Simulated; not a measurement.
# Y2Rb2S4, Hartree-Fock: a self-consistent calculation at fixed positions

Program: an electronic-structure code (development build), plane waves with its own PAW datasets. The cell is strained, with displaced atoms. It was generated, and needn't be a real material.

## Input

Lengths are in Å, energies in eV and positions fractional. Keys for the starting density, mixing and convergence are left out.

```yaml
crystal:
  lattice:
    - [6.012051, 3.324169, -0.078767]
    - [-1.999807, 3.316878, 0.032842]
    - [1.89903, 1.118788, 7.594847]
  atoms:
    - { symbol: "Y", position: [0.981271, 0.504619, 0.515005] }
    - { symbol: "Y", position: [0.514374, 0.971845, 0.483036] }
    - { symbol: Rb, position: [0.985601, 0.980849, 0.00361] }
    - { symbol: Rb, position: [0.502206, 0.454562, 0.993386] }
    - { symbol: S, position: [0.27868, 0.473372, 0.692491] }
    - { symbol: S, position: [0.795562, 0.004917, 0.684731] }
    - { symbol: S, position: [0.229758, 0.0212, 0.311567] }
    - { symbol: S, position: [0.718571, 0.485931, 0.315774] }
kpoints:
  mp_grid: { grid: [2, 3, 1], shift: [0, 0, 0] }
magnetization:
  spin_polarized: false
scf:
  occupations: { method: fermi_dirac, width: 0.0206 }
hamiltonian:
  pseudopotentials: { kind: paw }
  xc: hf
basis:
  ecutwfc: 420
```

## Result

The hybrid ran on the mesh above. Its free energy and density were then corrected to a 3×5×3 mesh, by adding the change that a PBE run showed between the two meshes.

- Free energy: -17632.9077 eV per cell, -2204.1135 eV per atom (its zero depends on the PAW datasets)
- Valence electrons: 64
- k-points at the start of the run: 4
- Spin: not polarised

Electrons near each atom are the smooth valence density's integral over a sphere (radii in Å: Y 1.40, Rb 1.40, S 1.32). The spheres may overlap, only waves up to 11 Å⁻¹ are summed, and the values aren't ionic charges.

| Atom | Electrons |
|---|---|
| Y 1 | 8.82 |
| Y 2 | 8.79 |
| Rb 3 | 7.49 |
| Rb 4 | 7.49 |
| S 5 | 5.51 |
| S 6 | 5.66 |
| S 7 | 5.53 |
| S 8 | 5.65 |

Long-wave Fourier components of the smooth valence density, as the integral over the cell of the density times exp(-iG·r), in electrons:

| h k l | d, Å | Re | Im |
|---|---|---|---|
| 0 0 1 | 7.619 | -11.7 | 0.10 |
| 1 0 0 | 6.614 | 0.12 | 2.27 |
| 1 0 1 | 5.827 | -0.01 | 0.72 |
| 1 0 -1 | 4.440 | -0.18 | -2.83 |
| 0 1 0 | 3.870 | 0.11 | -1.16 |
| 0 0 2 | 3.809 | 12.5 | 0.51 |
| 1 0 2 | 3.766 | 0.07 | -1.40 |
| 0 1 1 | 3.473 | 0.28 | -3.00 |
| 0 1 -1 | 3.428 | 0.08 | 0.05 |
| 1 -1 0 | 3.401 | 1.26 | -1.07 |
| 2 0 1 | 3.383 | -2.08 | 0.44 |
| 2 0 0 | 3.307 | 8.66 | 1.87 |
| 1 1 0 | 3.283 | -0.24 | 1.20 |
| 1 -1 1 | 3.259 | 7.86 | -1.21 |

This state isn't known to be the ground state.
